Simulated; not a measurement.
# Ce2Pt6, PBE: a self-consistent calculation at fixed positions

Program: an electronic-structure code (development build), plane waves with its own PAW datasets. The cell is strained, with displaced atoms. It was generated, and needn't be a real material.

## Input

Lengths are in Å, energies in eV and positions fractional. Keys for the starting density, mixing and convergence are left out.

```yaml
crystal:
  lattice:
    - [8.322708, 0.034294, 0.129354]
    - [0.017147, 4.223022, 0.006489]
    - [0.064677, 0.006489, 4.108078]
  atoms:
    - { symbol: Ce, position: [0.002599, 0.006281, 0.001137] }
    - { symbol: Ce, position: [0.493684, 0.002531, 0.005929] }
    - { symbol: Pt, position: [0.994929, 0.480989, 0.499295] }
    - { symbol: Pt, position: [0.499464, 0.497627, 0.51398] }
    - { symbol: Pt, position: [0.255379, 0.983507, 0.475511] }
    - { symbol: Pt, position: [0.763209, 0.011303, 0.499504] }
    - { symbol: Pt, position: [0.244906, 0.489405, 0.998272] }
    - { symbol: Pt, position: [0.755759, 0.513011, 0.014009] }
kpoints:
  mp_grid: { grid: [2, 4, 5], shift: [0.0, 0.0, 0.5] }
magnetization:
  spin_polarized: true
scf:
  occupations: { method: fermi_dirac, width: 0.1468 }
hamiltonian:
  pseudopotentials: { kind: paw }
  xc: pbe
basis:
  ecutwfc: 420
```

## Result

- Free energy: -88296.8275 eV per cell, -11037.1034 eV per atom (its zero depends on the PAW datasets)
- Energy extrapolated to zero smearing: -88296.5927 eV per cell
- Valence electrons: 132
- k-points at the start of the run: 22
- Spin: collinear, with every site's spin moment under 0.01 μB

Electrons near each atom are the smooth valence density's integral over a sphere (radii in Å: Ce 1.40, Pt 1.40). The spheres may overlap, only waves up to 11 Å⁻¹ are summed, and the values aren't ionic charges.

| Atom | Electrons |
|---|---|
| Ce 1 | 9.59 |
| Ce 2 | 9.54 |
| Pt 3 | 17.02 |
| Pt 4 | 16.96 |
| Pt 5 | 17.02 |
| Pt 6 | 16.99 |
| Pt 7 | 17.00 |
| Pt 8 | 16.97 |

Long-wave Fourier components of the smooth valence density, as its integral over the cell times exp(-iG·r), in electrons:

| h k l | d, Å | Re | Im |
|---|---|---|---|
| 1 0 0 | 8.319 | 1.97 | -0.15 |
| 0 1 0 | 4.223 | -13.2 | -1.61 |
| 2 0 0 | 4.160 | -13.1 | 4.62 |
| 0 0 1 | 4.107 | -13.1 | -2.36 |
| 1 1 0 | 3.778 | 0.23 | -2.33 |
| 1 -1 0 | 3.753 | -0.49 | 0.92 |
| 1 0 1 | 3.729 | -0.45 | -1.86 |
| 1 0 -1 | 3.638 | 0.89 | 0.10 |
| 2 1 0 | 2.975 | -12.3 | -0.32 |
| 2 0 1 | 2.969 | -12.5 | 0.26 |
| 2 -1 0 | 2.951 | -12.3 | 4.11 |
| 0 1 1 | 2.948 | -12.1 | -0.95 |
| 0 1 -1 | 2.940 | -12.6 | 2.97 |
| 2 0 -1 | 2.878 | -12.8 | -5.99 |

This state isn't known to be the ground state. An open f shell has many self-consistent states, and a run often ends in a higher one.
